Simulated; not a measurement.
# Co2C2O6, r2SCAN: a self-consistent calculation at fixed positions

Program: an electronic-structure code (development build), plane waves with its own PAW datasets. The cell is a slab in vacuum. It was generated, and needn't be a real material.

## Input

Lengths are in Å, energies in eV and positions fractional. Keys for the starting density, mixing and convergence are left out.

```yaml
crystal:
  lattice:
    - [4.835864, 0.0, 0.0]
    - [-2.32175, -4.128759, 0.0]
    - [0.0, 0.0, 17.199984]
  atoms:
    - { symbol: Co, position: [0.173491, 0.776325, 0.186898] }
    - { symbol: Co, position: [0.529298, 0.450275, 0.037715] }
    - { symbol: C, position: [0.855307, 0.116634, 0.113754] }
    - { symbol: C, position: [0.496827, 0.429694, 0.257665] }
    - { symbol: O, position: [0.578195, 0.839098, 0.111427] }
    - { symbol: O, position: [0.856992, 0.392762, 0.109989] }
    - { symbol: O, position: [0.128589, 0.115097, 0.111703] }
    - { symbol: O, position: [0.771415, 0.708615, 0.258609] }
    - { symbol: O, position: [0.497323, 0.156989, 0.261472] }
    - { symbol: O, position: [0.222854, 0.433728, 0.259362] }
kpoints:
  mp_grid: { grid: [4, 4, 1], shift: [0.5, 0.0, 0.0] }
magnetization:
  spin_polarized: false
scf:
  occupations: { method: fermi_dirac }
  lower_state_search: "off"
hamiltonian:
  pseudopotentials: { kind: paw }
  xc: r2scan
basis:
  ecutwfc: 500
```

## Result

- Free energy: -14167.8108 eV per cell, -1416.7811 eV per atom (its zero depends on the PAW datasets)
- Energy extrapolated to zero smearing: -14167.6585 eV per cell
- Valence electrons: 78
- k-points at the start of the run: 8
- Spin: not polarised

Electrons near each atom are the smooth valence density's integral over a sphere (radii in Å: Co 1.39, C 1.06, O 0.95). The spheres may overlap, only waves up to 11 Å⁻¹ are summed, and the values aren't ionic charges.

| Atom | Electrons |
|---|---|
| Co 1 | 16.11 |
| Co 2 | 16.00 |
| C 3 | 5.49 |
| C 4 | 5.53 |
| O 5 | 5.86 |
| O 6 | 5.92 |
| O 7 | 5.88 |
| O 8 | 5.78 |
| O 9 | 5.85 |
| O 10 | 5.79 |

Long-wave Fourier components of the smooth valence density, as the integral over the cell of the density times exp(-iG·r), in electrons:

| h k l | d, Å | Re | Im |
|---|---|---|---|
| 0 0 1 | 17.200 | 38.0 | -55.3 |
| 0 0 2 | 8.600 | -14.4 | -37.1 |
| 0 0 3 | 5.733 | -9.02 | -2.00 |
| 0 0 4 | 4.300 | 8.64 | -8.14 |
| 1 0 0 | 4.215 | -9.82 | -5.15 |
| 1 -1 0 | 4.130 | 6.42 | -11.4 |
| 0 1 0 | 4.129 | -12.2 | 3.01 |
| 1 0 1 | 4.094 | -15.6 | 2.37 |
| 1 0 -1 | 4.094 | 0.14 | 0.44 |
| 1 -1 1 | 4.016 | -0.52 | -2.94 |
| 1 -1 -1 | 4.016 | 14.8 | -7.04 |
| 0 1 1 | 4.015 | -1.90 | 1.87 |
| 0 1 -1 | 4.015 | -15.2 | -5.22 |
| 1 0 2 | 3.785 | -12.9 | 9.01 |

This state isn't known to be the ground state. Spin polarisation was switched off, and a magnetic state may lie much lower.
